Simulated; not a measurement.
# NaRb3Be2F8Mo, r2SCAN: a self-consistent calculation at fixed positions

Program: an electronic-structure code (development build), plane waves with its own PAW datasets. The cell is a crystal's, with a point defect. It was generated, and needn't be a real material.

## Input

Lengths are in Å, energies in eV and positions fractional. Keys for the starting density, mixing and convergence are left out.

```yaml
crystal:
  lattice:
    - [5.81241, -0.014061, 0.015629]
    - [-2.918383, 4.980661, -0.026443]
    - [0.020344, -0.027998, 7.561048]
  atoms:
    - { symbol: Na, position: [0.995672, 0.993473, 0.005999] }
    - { symbol: Rb, position: [0.010879, 0.011494, 0.500949] }
    - { symbol: Rb, position: [0.346517, 0.665684, 0.149604] }
    - { symbol: Rb, position: [0.673825, 0.347722, 0.850724] }
    - { symbol: Be, position: [0.331261, 0.660623, 0.738645] }
    - { symbol: Be, position: [0.67836, 0.330891, 0.255188] }
    - { symbol: F, position: [0.342543, 0.665681, 0.543423] }
    - { symbol: F, position: [0.663383, 0.32844, 0.458555] }
    - { symbol: F, position: [0.191396, 0.816699, 0.822725] }
    - { symbol: F, position: [0.18378, 0.372012, 0.82772] }
    - { symbol: F, position: [0.624065, 0.80966, 0.828696] }
    - { symbol: F, position: [0.822435, 0.193427, 0.169871] }
    - { symbol: F, position: [0.374242, 0.190766, 0.174746] }
    - { symbol: F, position: [0.817627, 0.641553, 0.172267] }
    - { symbol: Mo, position: [0.507514, 0.000608, 0.550868] }
kpoints:
  mp_grid: { grid: [4, 4, 3], shift: [0.0, 0.5, 0.5] }
magnetization:
  spin_polarized: false
scf:
  occupations: { method: fermi_dirac }
  lower_state_search: "off"
hamiltonian:
  pseudopotentials: { kind: paw }
  xc: r2scan
basis:
  ecutwfc: 500
```

## Result

- Free energy: -22963.4737 eV per cell, -1530.8982 eV per atom (its zero depends on the PAW datasets)
- Energy extrapolated to zero smearing: -22963.4064 eV per cell
- Valence electrons: 110
- k-points at the start of the run: 24
- Spin: not polarised

Electrons near each atom are the smooth valence density's integral over a sphere (radii in Å: Na 1.40, Rb 1.40, Be 1.31, F 0.96, Mo 1.40). The spheres may overlap, only waves up to 11 Å⁻¹ are summed, and the values aren't ionic charges.

| Atom | Electrons |
|---|---|
| Na 1 | 8.46 |
| Rb 2 | 7.58 |
| Rb 3 | 7.51 |
| Rb 4 | 7.56 |
| Be 5 | 5.70 |
| Be 6 | 4.97 |
| F 7 | 7.06 |
| F 8 | 6.94 |
| F 9 | 6.78 |
| F 10 | 6.79 |
| F 11 | 6.78 |
| F 12 | 6.80 |
| F 13 | 6.78 |
| F 14 | 6.77 |
| Mo 15 | 14.26 |

Long-wave Fourier components of the smooth valence density, as its integral over the cell times exp(-iG·r), in electrons:

| h k l | d, Å | Re | Im |
|---|---|---|---|
| 0 0 1 | 7.561 | 3.64 | 3.80 |
| 1 -1 0 | 5.029 | -8.44 | 1.15 |
| 1 0 0 | 5.008 | -10.2 | 0.58 |
| 0 1 0 | 4.973 | 12.4 | 0.11 |
| 1 -1 1 | 4.204 | 6.40 | -4.37 |
| 1 0 1 | 4.177 | 23.3 | -2.97 |
| 1 0 -1 | 4.173 | 6.20 | 3.85 |
| 1 -1 -1 | 4.171 | 23.1 | 3.83 |
| 0 1 -1 | 4.169 | 2.74 | -1.50 |
| 0 1 1 | 4.141 | -14.3 | 3.43 |
| 0 0 2 | 3.780 | 4.90 | -6.56 |
| 1 -1 2 | 3.034 | 3.27 | 4.12 |
| 0 1 -2 | 3.021 | 12.5 | 4.93 |
| 1 0 2 | 3.018 | -0.33 | 4.89 |

This state isn't known to be the ground state.
